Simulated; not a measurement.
# C4S2Tl4, a composed functional: a self-consistent calculation at fixed positions

Program: an electronic-structure code (development build), plane waves with its own PAW datasets. The cell is a known structure type with other elements put in, at an estimated volume. It was generated, and needn't be a real material.

## Input

Lengths are in Å, energies in eV and positions fractional. Keys for the starting density, mixing and convergence are left out.

```yaml
crystal:
  lattice:
    - [1.905977, 3.301246, 0.0]
    - [-1.905977, 3.301246, 0.0]
    - [0.0, 0.0, 13.558885]
  atoms:
    - { symbol: C, position: [0.3333, 0.3334, 0.0661] }
    - { symbol: C, position: [0.6666, 0.6667, 0.5661] }
    - { symbol: C, position: [0.3333, 0.3334, 0.4339] }
    - { symbol: C, position: [0.6667, 0.6667, 0.9339] }
    - { symbol: S, position: [0.0, 0.0, 0.25] }
    - { symbol: S, position: [0.0, 0.0, 0.75] }
    - { symbol: Tl, position: [0.3333, 0.3334, 0.89298] }
    - { symbol: Tl, position: [0.6666, 0.6667, 0.39298] }
    - { symbol: Tl, position: [0.3333, 0.3334, 0.60702] }
    - { symbol: Tl, position: [0.6667, 0.6667, 0.10702] }
kpoints:
  mp_grid: { grid: [5, 5, 2], shift: [0.0, 0.0, 0.5] }
magnetization:
  spin_polarized: false
scf:
  occupations: { method: fermi_dirac }
  lower_state_search: "off"
hamiltonian:
  pseudopotentials: { kind: paw }
  xc: { exchange: r2scan, correlation: pbesol }
basis:
  ecutwfc: 500
```

## Result

- Free energy: -48700.0541 eV per cell, -4870.0054 eV per atom (its zero depends on the PAW datasets)
- Energy extrapolated to zero smearing: -48699.9820 eV per cell
- Valence electrons: 80
- k-points at the start of the run: 15
- Spin: not polarised

Electrons near each atom are the smooth valence density's integral over a sphere (radii in Å: C 1.06, S 1.32, Tl 1.40). The spheres may overlap, only waves up to 11 Å⁻¹ are summed, and the values aren't ionic charges.

| Atom | Electrons |
|---|---|
| C 1 | 3.50 |
| C 2 | 3.50 |
| C 3 | 3.50 |
| C 4 | 3.50 |
| S 5 | 5.16 |
| S 6 | 5.16 |
| Tl 7 | 11.44 |
| Tl 8 | 11.44 |
| Tl 9 | 11.44 |
| Tl 10 | 11.44 |

Long-wave Fourier components of the smooth valence density, as its integral over the cell times exp(-iG·r), in electrons:

| h k l | d, Å | Re | Im |
|---|---|---|---|
| 0 0 2 | 6.779 | 9.44 | 0.00 |
| 0 0 4 | 3.390 | -22.5 | 0.00 |
| 0 1 0 | 3.301 | -14.2 | 0.01 |
| 1 0 0 | 3.301 | -14.2 | 0.00 |
| 1 1 0 | 3.301 | -14.2 | 0.00 |
| 0 1 1 | 3.208 | 12.4 | 0.00 |
| 0 1 -1 | 3.208 | -12.4 | 0.00 |
| 1 0 1 | 3.208 | 12.4 | 0.00 |
| 1 0 -1 | 3.208 | -12.4 | 0.00 |
| 1 1 1 | 3.208 | -12.4 | 0.00 |
| 1 1 -1 | 3.208 | 12.4 | 0.00 |
| 0 1 2 | 2.968 | -11.3 | 0.00 |
| 0 1 -2 | 2.968 | -11.3 | 0.00 |
| 1 0 2 | 2.968 | -11.3 | 0.00 |

This state isn't known to be the ground state.
